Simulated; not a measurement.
# La6Ge6Br4, r2SCAN: a self-consistent calculation at fixed positions

Program: an electronic-structure code (development build), plane waves with its own PAW datasets. The cell is strained, with displaced atoms. It was generated, and needn't be a real material.

## Input

Lengths are in Å, energies in eV and positions fractional. Keys for the starting density, mixing and convergence are left out.

```yaml
crystal:
  lattice:
    - [-0.022157, 4.249658, -0.011541]
    - [8.891351, -2.172515, -0.171814]
    - [1.652224, 0.021019, -10.659442]
  atoms:
    - { symbol: La, position: [0.692095, 0.361247, 0.862397] }
    - { symbol: La, position: [0.319944, 0.644207, 0.15024] }
    - { symbol: Ge, position: [0.149787, 0.198537, 0.713189] }
    - { symbol: Ge, position: [0.834417, 0.788428, 0.312017] }
    - { symbol: La, position: [0.507791, 0.925307, 0.836753] }
    - { symbol: La, position: [0.506414, 0.052523, 0.144251] }
    - { symbol: La, position: [0.372278, 0.768746, 0.477805] }
    - { symbol: La, position: [0.597501, 0.21485, 0.52514] }
    - { symbol: Ge, position: [0.894462, 0.93278, 0.611534] }
    - { symbol: Ge, position: [0.050522, 0.047826, 0.38862] }
    - { symbol: Br, position: [0.257384, 0.608504, 0.865648] }
    - { symbol: Br, position: [0.721209, 0.409005, 0.12067] }
    - { symbol: Ge, position: [0.059358, 0.152231, 0.957003] }
    - { symbol: Ge, position: [0.953966, 0.86592, 0.063385] }
    - { symbol: Br, position: [0.781563, 0.545101, 0.606012] }
    - { symbol: Br, position: [0.200956, 0.438936, 0.401179] }
kpoints:
  mp_grid: { grid: [5, 2, 2], shift: [0.0, 0.0, 0.5] }
magnetization:
  spin_polarized: false
scf:
  occupations: { method: fermi_dirac, width: 0.0296 }
  lower_state_search: "off"
hamiltonian:
  pseudopotentials: { kind: paw }
  xc: r2scan
basis:
  ecutwfc: 500
```

## Result

- Free energy: -74595.8750 eV per cell, -4662.2422 eV per atom (its zero depends on the PAW datasets)
- Energy extrapolated to zero smearing: -74595.8686 eV per cell
- Valence electrons: 178
- k-points at the start of the run: 10
- Spin: not polarised

Electrons near each atom are the smooth valence density's integral over a sphere (radii in Å: La 1.40, Ge 1.40, Br 1.40). The spheres may overlap, only waves up to 11 Å⁻¹ are summed, and the values aren't ionic charges.

| Atom | Electrons |
|---|---|
| La 1 | 8.31 |
| La 2 | 8.27 |
| Ge 3 | 13.12 |
| Ge 4 | 13.23 |
| La 5 | 8.24 |
| La 6 | 8.31 |
| La 7 | 8.36 |
| La 8 | 8.28 |
| Ge 9 | 13.08 |
| Ge 10 | 13.08 |
| Br 11 | 6.25 |
| Br 12 | 6.24 |
| Ge 13 | 13.26 |
| Ge 14 | 13.30 |
| Br 15 | 6.20 |
| Br 16 | 6.21 |

Long-wave Fourier components of the smooth valence density, as the integral over the cell of the density times exp(-iG·r), in electrons:

| h k l | d, Å | Re | Im |
|---|---|---|---|
| 0 0 1 | 10.624 | -0.90 | 0.02 |
| 0 1 0 | 8.748 | 35.6 | 2.43 |
| 0 1 1 | 7.411 | 21.2 | -4.46 |
| 0 1 -1 | 6.244 | -27.8 | -3.36 |
| 0 0 2 | 5.312 | 11.9 | -0.16 |
| 0 1 2 | 4.935 | 12.8 | -4.73 |
| 0 2 0 | 4.374 | -3.40 | 1.64 |
| 0 2 1 | 4.316 | 1.69 | -2.38 |
| 0 1 -2 | 4.228 | 1.93 | -0.08 |
| 1 -1 0 | 4.140 | 32.9 | 3.46 |
| 1 0 0 | 4.119 | 28.3 | 3.08 |
| 1 -1 -1 | 3.905 | -2.87 | 0.58 |
| 1 0 1 | 3.901 | 3.14 | -4.64 |
| 0 2 -1 | 3.819 | -4.28 | 0.93 |

This state isn't known to be the ground state.
